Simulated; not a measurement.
# Eu2Zn4, a composed functional: a self-consistent calculation at fixed positions

Program: an electronic-structure code (development build), plane waves with its own PAW datasets. The cell is a known structure type with other elements put in, at an estimated volume. It was generated, and needn't be a real material.

## Input

Lengths are in Å, energies in eV and positions fractional. Keys for the starting density, mixing and convergence are left out.

```yaml
crystal:
  lattice:
    - [-2.402544, 3.848379, 3.97657]
    - [4.805088, 0.0, 0.0]
    - [2.402544, 3.848379, -3.97657]
  atoms:
    - { symbol: Eu, position: [0.8003, 0.5503, 0.6997] }
    - { symbol: Eu, position: [0.1997, 0.4497, 0.3003] }
    - { symbol: Zn, position: [0.2228, 0.1641, 0.8946] }
    - { symbol: Zn, position: [0.6054, 0.1641, 0.2772] }
    - { symbol: Zn, position: [0.7772, 0.8359, 0.1054] }
    - { symbol: Zn, position: [0.3946, 0.8359, 0.7228] }
kpoints:
  mp_grid: { grid: [3, 5, 3], shift: [0.0, 0.0, 0.0] }
magnetization:
  spin_polarized: false
scf:
  occupations: { method: fermi_dirac }
  lower_state_search: "off"
hamiltonian:
  pseudopotentials: { kind: paw }
  xc: { exchange: { rpbe: 0.24, slater: 0.76 }, correlation: lda }
basis:
  ecutwfc: 420
```

## Result

- Free energy: -30348.3190 eV per cell, -5058.0532 eV per atom (its zero depends on the PAW datasets)
- Energy extrapolated to zero smearing: -30347.4150 eV per cell
- Valence electrons: 82
- k-points at the start of the run: 16
- Spin: not polarised

Electrons near each atom are the smooth valence density's integral over a sphere (radii in Å: Eu 1.40, Zn 1.40). The spheres may overlap, only waves up to 11 Å⁻¹ are summed, and the values aren't ionic charges.

| Atom | Electrons |
|---|---|
| Eu 1 | 14.64 |
| Eu 2 | 14.64 |
| Zn 3 | 11.15 |
| Zn 4 | 11.15 |
| Zn 5 | 11.15 |
| Zn 6 | 11.15 |

Long-wave Fourier components of the smooth valence density, as its integral over the cell times exp(-iG·r), in electrons:

| h k l | d, Å | Re | Im |
|---|---|---|---|
| 0 0 1 | 5.531 | 4.59 | 0.00 |
| 1 0 0 | 5.531 | -4.59 | 0.00 |
| 0 1 0 | 4.113 | -2.83 | 0.00 |
| 1 -1 -1 | 4.113 | -2.83 | 0.00 |
| 1 0 -1 | 3.977 | 0.92 | 0.00 |
| 1 0 1 | 3.848 | 5.08 | 0.00 |
| 0 1 -1 | 2.846 | 21.2 | 0.00 |
| 1 1 0 | 2.846 | -21.2 | 0.00 |
| 1 -1 -2 | 2.846 | 21.2 | 0.00 |
| 2 -1 -1 | 2.846 | -21.2 | 0.00 |
| 0 1 2 | 2.810 | 29.6 | 0.00 |
| 1 1 1 | 2.810 | 29.6 | 0.00 |
| 1 -1 1 | 2.810 | 29.6 | 0.00 |
| 2 -1 0 | 2.810 | 29.6 | 0.00 |

This state isn't known to be the ground state.
